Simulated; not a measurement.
# Bi2O9PbNb2, r2SCAN: a self-consistent calculation at fixed positions

Program: an electronic-structure code (development build), plane waves with its own PAW datasets. The cell is disordered. It was generated, and needn't be a real material.

## Input

Lengths are in Å, energies in eV and positions fractional. Keys for the starting density, mixing and convergence are left out.

```yaml
crystal:
  lattice:
    - [7.440631, -0.606334, 0.342461]
    - [0.436395, 6.040667, -0.128798]
    - [-0.664107, -0.399055, 4.614563]
  atoms:
    - { symbol: Bi, position: [0.211458, 0.103432, 0.909281] }
    - { symbol: Bi, position: [0.570177, 0.23426, 0.732098] }
    - { symbol: O, position: [0.470316, 0.826271, 0.49057] }
    - { symbol: O, position: [0.925036, 0.857536, 0.235092] }
    - { symbol: Pb, position: [0.529989, 0.811561, 0.998325] }
    - { symbol: O, position: [0.130102, 0.035112, 0.38647] }
    - { symbol: O, position: [0.727522, 0.915464, 0.477483] }
    - { symbol: Nb, position: [0.772545, 0.492206, 0.326377] }
    - { symbol: Nb, position: [0.143119, 0.598962, 0.892758] }
    - { symbol: O, position: [0.804119, 0.645022, 0.853701] }
    - { symbol: O, position: [0.900452, 0.156182, 0.562672] }
    - { symbol: O, position: [0.403975, 0.538352, 0.286357] }
    - { symbol: O, position: [0.89531, 0.195115, 0.972019] }
    - { symbol: O, position: [0.918518, 0.906898, 0.776775] }
kpoints:
  mp_grid: { grid: [3, 3, 4], shift: [0.0, 0.5, 0.5] }
magnetization:
  spin_polarized: false
scf:
  occupations: { method: gaussian, width: 0.0878 }
  lower_state_search: "off"
hamiltonian:
  pseudopotentials: { kind: paw }
  xc: r2scan
basis:
  ecutwfc: 500
```

## Result

- Free energy: -50952.1281 eV per cell, -3639.4377 eV per atom (its zero depends on the PAW datasets)
- Energy extrapolated to zero smearing: -50952.1004 eV per cell
- Valence electrons: 124
- k-points at the start of the run: 18
- Spin: not polarised

Electrons near each atom are the smooth valence density's integral over a sphere (radii in Å: Bi 1.40, O 0.95, Pb 1.40, Nb 1.40). The spheres may overlap, only waves up to 11 Å⁻¹ are summed, and the values aren't ionic charges.

| Atom | Electrons |
|---|---|
| Bi 1 | 12.74 |
| Bi 2 | 12.74 |
| O 3 | 5.45 |
| O 4 | 5.32 |
| Pb 5 | 12.04 |
| O 6 | 5.39 |
| O 7 | 5.39 |
| Nb 8 | 10.74 |
| Nb 9 | 10.79 |
| O 10 | 5.48 |
| O 11 | 5.35 |
| O 12 | 5.40 |
| O 13 | 5.42 |
| O 14 | 5.37 |

Long-wave Fourier components of the smooth valence density, as its integral over the cell times exp(-iG·r), in electrons:

| h k l | d, Å | Re | Im |
|---|---|---|---|
| 1 0 0 | 7.442 | 1.67 | 12.2 |
| 0 1 0 | 6.015 | 13.2 | 6.42 |
| 1 -1 0 | 4.726 | 7.63 | 0.32 |
| 1 1 0 | 4.631 | 3.07 | -8.66 |
| 0 0 1 | 4.628 | 10.6 | 11.8 |
| 1 0 -1 | 4.101 | 1.12 | -12.9 |
| 0 1 -1 | 3.896 | -13.2 | -4.35 |
| 1 0 1 | 3.779 | 5.82 | -12.0 |
| 2 0 0 | 3.721 | 2.03 | -0.08 |
| 1 1 -1 | 3.545 | 4.49 | 1.53 |
| 0 1 1 | 3.476 | 7.46 | 12.5 |
| 1 -1 1 | 3.365 | 2.94 | -7.63 |
| 1 -1 -1 | 3.251 | -5.60 | 7.55 |
| 2 -1 0 | 3.194 | 13.1 | -8.24 |

This state isn't known to be the ground state.
